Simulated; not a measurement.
# CrO3Bi, PBE +U: a self-consistent calculation at fixed positions

Program: an electronic-structure code (development build), plane waves with its own PAW datasets. The cell is a known structure type with other elements put in, at an estimated volume. It was generated, and needn't be a real material.

## Input

Lengths are in Å, energies in eV and positions fractional. Keys for the starting density, mixing and convergence are left out.

```yaml
crystal:
  lattice:
    - [3.91682058, 0.0, 0.0]
    - [0.0, 3.91682058, 0.0]
    - [0.0, 0.0, 3.91682058]
  atoms:
    - { symbol: Cr, position: [0.0, 0.0, 0.0], spin: 3.0 }
    - { symbol: O, position: [0.5, 0.0, 0.0] }
    - { symbol: O, position: [0.0, 0.5, 0.0] }
    - { symbol: O, position: [0.0, 0.0, 0.5] }
    - { symbol: Bi, position: [0.5, 0.5, 0.5] }
kpoints:
  mp_grid: { grid: [5, 5, 5], shift: [0.0, 0.0, 0.0] }
magnetization:
  spin_polarized: true
scf:
  occupations: { method: fermi_dirac }
hamiltonian:
  pseudopotentials: { kind: paw }
  xc: pbe
  hubbard:
    projectors: all-electron-ortho-atomic
    sites: [{ species: Cr, l: d, u_eff: 6.24 }]
basis:
  ecutwfc: 420
```

## Result

- Free energy: -17472.6542 eV per cell, -3494.5308 eV per atom (its zero depends on the PAW datasets)
- Energy extrapolated to zero smearing: -17472.6541 eV per cell
- Valence electrons: 47
- k-points at the start of the run: 10
- Spin: collinear
- Total spin moment of the cell: about 3.0 μB

Electrons near each atom are the smooth valence density's integral over a sphere (radii in Å: Cr 1.40, O 0.95, Bi 1.40). The spheres may overlap, only waves up to 11 Å⁻¹ are summed, and the values aren't ionic charges. The spin moments are the program's own, from other spheres that don't overlap.

| Atom | Electrons | Spin moment, μB |
|---|---|---|
| Cr 1 | 14.24 | 2.42 |
| O 2 | 5.69 | -0.02 |
| O 3 | 5.69 | -0.02 |
| O 4 | 5.69 | -0.02 |
| Bi 5 | 12.36 | 0.03 |

Eigenvalues of the Hubbard occupation matrices (spin up; spin down):

- Cr 1 3d: 0.30 0.30 0.99 0.99 0.99; 0.08 0.08 0.08 0.23 0.23

Long-wave Fourier components of the smooth valence density, as the integral over the cell of the density times exp(-iG·r), in electrons:

| h k l | d, Å | Re | Im |
|---|---|---|---|
| 0 0 1 | 3.917 | 6.01 | 0.00 |
| 0 1 0 | 3.917 | 6.01 | 0.00 |
| 1 0 0 | 3.917 | 6.01 | 0.00 |
| 0 1 1 | 2.770 | 11.6 | 0.00 |
| 0 1 -1 | 2.770 | 11.6 | 0.00 |
| 1 0 1 | 2.770 | 11.6 | 0.00 |
| 1 0 -1 | 2.770 | 11.6 | 0.00 |
| 1 1 0 | 2.770 | 11.6 | 0.00 |
| 1 -1 0 | 2.770 | 11.6 | 0.00 |
| 1 1 1 | 2.261 | -8.61 | 0.00 |
| 1 1 -1 | 2.261 | -8.61 | 0.00 |
| 1 -1 1 | 2.261 | -8.61 | 0.00 |
| 1 -1 -1 | 2.261 | -8.61 | 0.00 |
| 0 0 2 | 1.958 | 19.5 | 0.00 |

This state isn't known to be the ground state.
